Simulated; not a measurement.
# Bi2Ba4Sb4, a composed functional: a self-consistent calculation at fixed positions

Program: an electronic-structure code (development build), plane waves with its own PAW datasets. The cell is disordered. It was generated, and needn't be a real material.

## Input

Lengths are in Å, energies in eV and positions fractional. Keys for the starting density, mixing and convergence are left out.

```yaml
crystal:
  lattice:
    - [8.34437, 1.397016, -1.139703]
    - [0.150886, 8.158993, -0.681045]
    - [-1.116898, -0.088294, 6.325837]
  atoms:
    - { symbol: Bi, position: [0.180897, 0.901129, 0.574125] }
    - { symbol: Bi, position: [0.228372, 0.873218, 0.078342] }
    - { symbol: Ba, position: [0.120772, 0.491771, 0.348035] }
    - { symbol: Ba, position: [0.831541, 0.074826, 0.142717] }
    - { symbol: Ba, position: [0.574528, 0.96602, 0.527719] }
    - { symbol: Ba, position: [0.326557, 0.250189, 0.903618] }
    - { symbol: Sb, position: [0.590958, 0.372163, 0.407217] }
    - { symbol: Sb, position: [0.887199, 0.370529, 0.817281] }
    - { symbol: Sb, position: [0.692953, 0.633419, 0.195504] }
    - { symbol: Sb, position: [0.472015, 0.612545, 0.73677] }
kpoints:
  mp_grid: { grid: [3, 3, 3], shift: [0.0, 0.0, 0.0] }
magnetization:
  spin_polarized: false
scf:
  occupations: { method: fermi_dirac }
  lower_state_search: "off"
hamiltonian:
  pseudopotentials: { kind: paw }
  xc:
    exchange: { pbe: { weight: 1.0, kappa: 1.062, mu: 0.1299 } }
    correlation: pbe
basis:
  ecutwfc: 420
```

## Result

- Free energy: -73548.6082 eV per cell, -7354.8608 eV per atom (its zero depends on the PAW datasets)
- Energy extrapolated to zero smearing: -73548.4720 eV per cell
- Valence electrons: 130
- k-points at the start of the run: 14
- Spin: not polarised

Electrons near each atom are the smooth valence density's integral over a sphere (radii in Å: Bi 1.40, Ba 1.40, Sb 1.40). The spheres may overlap, only waves up to 11 Å⁻¹ are summed, and the values aren't ionic charges.

| Atom | Electrons |
|---|---|
| Bi 1 | 12.86 |
| Bi 2 | 12.80 |
| Ba 3 | 7.35 |
| Ba 4 | 7.35 |
| Ba 5 | 7.37 |
| Ba 6 | 7.36 |
| Sb 7 | 13.05 |
| Sb 8 | 12.98 |
| Sb 9 | 13.00 |
| Sb 10 | 13.01 |

Long-wave Fourier components of the smooth valence density, as its integral over the cell times exp(-iG·r), in electrons:

| h k l | d, Å | Re | Im |
|---|---|---|---|
| 0 1 0 | 8.029 | -10.9 | 6.16 |
| 1 0 0 | 8.014 | -13.0 | -1.04 |
| 1 1 0 | 6.230 | 25.4 | -28.0 |
| 0 0 1 | 6.115 | -3.16 | -1.18 |
| 1 0 -1 | 5.734 | -0.71 | 1.11 |
| 1 -1 0 | 5.241 | -3.75 | -14.5 |
| 1 1 -1 | 5.073 | -18.2 | -15.1 |
| 0 1 -1 | 4.970 | -4.33 | 1.45 |
| 0 1 1 | 4.766 | 6.92 | -3.17 |
| 1 -1 -1 | 4.343 | 13.8 | 12.1 |
| 1 0 1 | 4.295 | 21.6 | -0.86 |
| 0 2 0 | 4.014 | 10.2 | 18.4 |
| 2 0 0 | 4.007 | -10.3 | -13.6 |
| 2 0 -1 | 3.915 | 9.18 | 8.12 |

This state isn't known to be the ground state.
